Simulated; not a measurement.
# Al2O4Cu2, PBE +U: a self-consistent calculation at fixed positions

Program: an electronic-structure code (development build), plane waves with its own PAW datasets. The cell matches entry 1537362 of the Crystallography Open Database, at 0.979 times its volume per atom.

## Input

Lengths are in Å, energies in eV and positions fractional. Keys for the starting density, mixing and convergence are left out.

```yaml
crystal:
  lattice:
    - [11.71009783, 0.0, 0.0]
    - [5.16489595, 2.75780152, 0.0]
    - [5.16489595, 1.29253978, 2.43614126]
  atoms:
    - { symbol: Al, position: [0.25, 0.5, 0.5] }
    - { symbol: Al, position: [0.75, 0.5, 0.5] }
    - { symbol: O, position: [0.06, 0.12, 0.12] }
    - { symbol: O, position: [0.56, 0.12, 0.12] }
    - { symbol: O, position: [0.44, 0.88, 0.88] }
    - { symbol: O, position: [0.94, 0.88, 0.88] }
    - { symbol: Cu, position: [0.0, 0.0, 0.0] }
    - { symbol: Cu, position: [0.5, 0.0, 0.0] }
kpoints:
  mp_grid: { grid: [4, 7, 7], shift: [0.5, 0.0, 0.0] }
magnetization:
  spin_polarized: true
scf:
  occupations: { method: fermi_dirac }
hamiltonian:
  pseudopotentials: { kind: paw }
  xc: pbe
  hubbard:
    projectors: all-electron-ortho-atomic
    sites: [{ species: Cu, l: d, u_eff: 6.49 }]
basis:
  ecutwfc: 420
```

## Result

- Free energy: -16598.1328 eV per cell, -2074.7666 eV per atom (its zero depends on the PAW datasets)
- Energy extrapolated to zero smearing: -16598.1328 eV per cell
- Valence electrons: 68
- k-points at the start of the run: 56
- Spin: collinear, with every site's spin moment under 0.01 μB

Electrons near each atom are the smooth valence density's integral over a sphere (radii in Å: Al 1.40, O 0.95, Cu 1.40). The spheres may overlap, only waves up to 11 Å⁻¹ are summed, and the values aren't ionic charges.

| Atom | Electrons |
|---|---|
| Al 1 | 5.04 |
| Al 2 | 5.04 |
| O 3 | 5.93 |
| O 4 | 5.93 |
| O 5 | 5.93 |
| O 6 | 5.93 |
| Cu 7 | 18.49 |
| Cu 8 | 18.49 |

Long-wave Fourier components of the smooth valence density, as its integral over the cell times exp(-iG·r), in electrons:

| h k l | d, Å | Re | Im |
|---|---|---|---|
| 2 1 1 | 5.620 | 16.9 | 0.00 |
| 4 2 2 | 2.810 | 25.9 | 0.00 |
| 0 1 0 | 2.436 | 37.2 | 0.00 |
| 0 0 1 | 2.436 | 37.2 | 0.00 |
| 2 0 0 | 2.436 | 37.2 | 0.00 |
| 2 0 1 | 2.363 | 26.8 | 0.00 |
| 2 1 0 | 2.363 | 26.8 | 0.00 |
| 0 1 1 | 2.363 | 26.8 | 0.00 |
| 2 2 1 | 2.126 | 10.7 | 0.00 |
| 2 1 2 | 2.126 | 10.7 | 0.00 |
| 4 1 1 | 2.126 | 10.7 | 0.00 |
| 4 2 1 | 1.988 | 13.1 | 0.00 |
| 4 1 2 | 1.988 | 13.1 | 0.00 |
| 2 2 2 | 1.988 | 13.1 | 0.00 |

This state isn't known to be the ground state.
